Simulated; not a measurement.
# Na2Sb2Cu2, r2SCAN: a self-consistent calculation at fixed positions

Program: an electronic-structure code (development build), plane waves with its own PAW datasets. The cell is a known structure type with other elements put in, then strained and with its atoms displaced. It was generated, and needn't be a real material.

## Input

Lengths are in Å, energies in eV and positions fractional. Keys for the starting density, mixing and convergence are left out.

```yaml
crystal:
  lattice:
    - [4.310379, 0.036496, -0.013194]
    - [-2.123583, 3.647994, 0.007168]
    - [-0.024146, 0.001207, 7.840177]
  atoms:
    - { symbol: Na, position: [0.901512, 0.956229, 0.984539] }
    - { symbol: Na, position: [0.017828, 0.006482, 0.502433] }
    - { symbol: Sb, position: [0.321674, 0.626798, 0.751811] }
    - { symbol: Sb, position: [0.671226, 0.314381, 0.270666] }
    - { symbol: Cu, position: [0.348487, 0.631834, 0.241592] }
    - { symbol: Cu, position: [0.689676, 0.371599, 0.75666] }
kpoints:
  mp_grid: { grid: [5, 5, 3], shift: [0.5, 0.0, 0.5] }
magnetization:
  spin_polarized: false
scf:
  occupations: { method: gaussian, width: 0.0561 }
  lower_state_search: "off"
hamiltonian:
  pseudopotentials: { kind: paw }
  xc: r2scan
basis:
  ecutwfc: 500
```

## Result

- Free energy: -29238.2229 eV per cell, -4873.0371 eV per atom (its zero depends on the PAW datasets)
- Energy extrapolated to zero smearing: -29238.2204 eV per cell
- Valence electrons: 86
- k-points at the start of the run: 38
- Spin: not polarised

Electrons near each atom are the smooth valence density's integral over a sphere (radii in Å: Na 1.40, Sb 1.40, Cu 1.40). The spheres may overlap, only waves up to 11 Å⁻¹ are summed, and the values aren't ionic charges.

| Atom | Electrons |
|---|---|
| Na 1 | 8.36 |
| Na 2 | 8.39 |
| Sb 3 | 13.34 |
| Sb 4 | 13.31 |
| Cu 5 | 18.71 |
| Cu 6 | 18.80 |

Long-wave Fourier components of the smooth valence density, as its integral over the cell times exp(-iG·r), in electrons:

| h k l | d, Å | Re | Im |
|---|---|---|---|
| 0 0 1 | 7.840 | 0.07 | 1.08 |
| 0 0 2 | 3.920 | -38.8 | 3.86 |
| 1 0 0 | 3.744 | -11.6 | 5.00 |
| 1 -1 0 | 3.688 | -5.85 | 4.62 |
| 0 1 0 | 3.666 | -18.8 | -0.20 |
| 1 0 -1 | 3.385 | 8.33 | -0.70 |
| 1 0 1 | 3.371 | -11.2 | 7.75 |
| 1 -1 -1 | 3.344 | -12.1 | 3.85 |
| 1 -1 1 | 3.330 | 11.9 | 4.36 |
| 0 1 1 | 3.321 | 5.47 | 1.01 |
| 0 1 -1 | 3.320 | -7.18 | 6.01 |
| 1 0 -2 | 2.714 | 36.4 | 1.55 |
| 1 0 2 | 2.700 | 27.0 | 1.83 |
| 1 -1 -2 | 2.693 | 24.8 | -0.18 |

This state isn't known to be the ground state.
